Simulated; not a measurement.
# Br2N2Nd2, PBE: a self-consistent calculation at fixed positions

Program: an electronic-structure code (development build), plane waves with its own PAW datasets. The cell is a known structure type with other elements put in, then strained and with its atoms displaced. It was generated, and needn't be a real material.

## Input

Lengths are in Å, energies in eV and positions fractional. Keys for the starting density, mixing and convergence are left out.

```yaml
crystal:
  lattice:
    - [4.381398, -0.004421, -0.010416]
    - [-0.003824, 3.833011, -0.015372]
    - [-0.021872, -0.037316, 9.261321]
  atoms:
    - { symbol: Br, position: [0.249688, 0.232026, 0.329748] }
    - { symbol: Br, position: [0.736032, 0.783976, 0.663523] }
    - { symbol: "N", position: [0.261147, 0.245348, 0.956561] }
    - { symbol: "N", position: [0.725966, 0.758936, 0.030179] }
    - { symbol: Nd, position: [0.249548, 0.749236, 0.102876] }
    - { symbol: Nd, position: [0.730793, 0.246391, 0.897958] }
kpoints:
  mp_grid: { grid: [4, 5, 2], shift: [0.0, 0.0, 0.5] }
magnetization:
  spin_polarized: false
scf:
  occupations: { method: fermi_dirac }
  lower_state_search: "off"
hamiltonian:
  pseudopotentials: { kind: paw }
  xc: pbe
basis:
  ecutwfc: 420
```

## Result

- Free energy: -21001.9751 eV per cell, -3500.3292 eV per atom (its zero depends on the PAW datasets)
- Energy extrapolated to zero smearing: -21001.5188 eV per cell
- Valence electrons: 52
- k-points at the start of the run: 20
- Spin: not polarised

Electrons near each atom are the smooth valence density's integral over a sphere (radii in Å: Br 1.40, N 1.02, Nd 1.40). The spheres may overlap, only waves up to 11 Å⁻¹ are summed, and the values aren't ionic charges.

| Atom | Electrons |
|---|---|
| Br 1 | 6.09 |
| Br 2 | 6.07 |
| N 3 | 4.84 |
| N 4 | 4.86 |
| Nd 5 | 11.74 |
| Nd 6 | 11.82 |

Long-wave Fourier components of the smooth valence density, as its integral over the cell times exp(-iG·r), in electrons:

| h k l | d, Å | Re | Im |
|---|---|---|---|
| 0 0 1 | 9.261 | 23.3 | 0.23 |
| 0 0 2 | 4.630 | 8.44 | 0.40 |
| 1 0 0 | 4.381 | -2.48 | -0.13 |
| 1 0 -1 | 3.968 | 14.3 | 0.80 |
| 1 0 1 | 3.953 | -17.3 | -1.05 |
| 0 1 0 | 3.833 | 1.87 | -0.06 |
| 0 1 -1 | 3.552 | -4.87 | -0.49 |
| 0 1 1 | 3.531 | 4.55 | 0.38 |
| 1 0 -2 | 3.190 | 3.97 | 1.06 |
| 1 0 2 | 3.175 | -5.69 | 0.04 |
| 0 0 3 | 3.087 | 6.84 | 1.10 |
| 0 1 -2 | 2.964 | -20.3 | 0.54 |
| 0 1 2 | 2.941 | 19.7 | 0.32 |
| 1 -1 0 | 2.888 | -0.56 | 0.26 |

This state isn't known to be the ground state.
